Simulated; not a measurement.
# K4S4Mn2, PBEsol: a self-consistent calculation at fixed positions

Program: an electronic-structure code (development build), plane waves with its own PAW datasets. The cell is a known structure type with other elements put in, at an estimated volume. It was generated, and needn't be a real material.

## Input

Lengths are in Å, energies in eV and positions fractional. Keys for the starting density, mixing and convergence are left out.

```yaml
crystal:
  lattice:
    - [0.0, 0.0, 6.277333]
    - [6.984995, 0.0, 0.0]
    - [3.492497, 6.42988, -3.138666]
  atoms:
    - { symbol: K, position: [0.14639, 0.19291, 0.29278] }
    - { symbol: K, position: [0.85361, 0.80709, 0.70722] }
    - { symbol: K, position: [0.35361, 0.48569, 0.70722] }
    - { symbol: K, position: [0.64639, 0.51431, 0.29278] }
    - { symbol: S, position: [0.89408, 0.30419, 0.78816] }
    - { symbol: S, position: [0.10592, 0.69581, 0.21184] }
    - { symbol: S, position: [0.60592, 0.09235, 0.21184] }
    - { symbol: S, position: [0.39408, 0.90765, 0.78816] }
    - { symbol: Mn, position: [0.25, 0.0, 0.0] }
    - { symbol: Mn, position: [0.75, 0.0, 0.0] }
kpoints:
  mp_grid: { grid: [3, 3, 3], shift: [0.0, 0.0, 0.5] }
magnetization:
  spin_polarized: false
scf:
  occupations: { method: cold, width: 0.1296 }
  lower_state_search: "off"
hamiltonian:
  pseudopotentials: { kind: paw }
  xc: pbesol
basis:
  ecutwfc: 420
```

## Result

- Free energy: -17346.0439 eV per cell, -1734.6044 eV per atom (its zero depends on the PAW datasets)
- Energy extrapolated to zero smearing: -17346.0487 eV per cell
- Valence electrons: 90
- k-points at the start of the run: 8
- Spin: not polarised

Electrons near each atom are the smooth valence density's integral over a sphere (radii in Å: K 1.40, S 1.32, Mn 1.40). The spheres may overlap, only waves up to 11 Å⁻¹ are summed, and the values aren't ionic charges.

| Atom | Electrons |
|---|---|
| K 1 | 7.83 |
| K 2 | 7.83 |
| K 3 | 7.83 |
| K 4 | 7.83 |
| S 5 | 5.22 |
| S 6 | 5.22 |
| S 7 | 5.22 |
| S 8 | 5.22 |
| Mn 9 | 14.18 |
| Mn 10 | 14.18 |

Long-wave Fourier components of the smooth valence density, as its integral over the cell times exp(-iG·r), in electrons:

| h k l | d, Å | Re | Im |
|---|---|---|---|
| 0 0 1 | 6.430 | 24.2 | 0.00 |
| 0 1 0 | 6.138 | 22.5 | 0.00 |
| 0 1 1 | 6.138 | 22.5 | 0.00 |
| 1 1 1 | 3.778 | -6.15 | 0.00 |
| 1 -1 0 | 3.778 | 6.15 | 0.00 |
| 1 1 -1 | 3.778 | 6.15 | 0.00 |
| 1 -1 -2 | 3.778 | -6.15 | 0.00 |
| 0 1 -1 | 3.654 | 32.5 | 0.00 |
| 0 1 2 | 3.654 | 32.5 | 0.00 |
| 0 2 1 | 3.493 | 1.85 | 0.00 |
| 0 0 2 | 3.215 | -7.37 | 0.00 |
| 2 0 -1 | 3.139 | 11.1 | 0.00 |
| 0 2 0 | 3.069 | 21.2 | 0.00 |
| 0 2 2 | 3.069 | 21.2 | 0.00 |

This state isn't known to be the ground state.
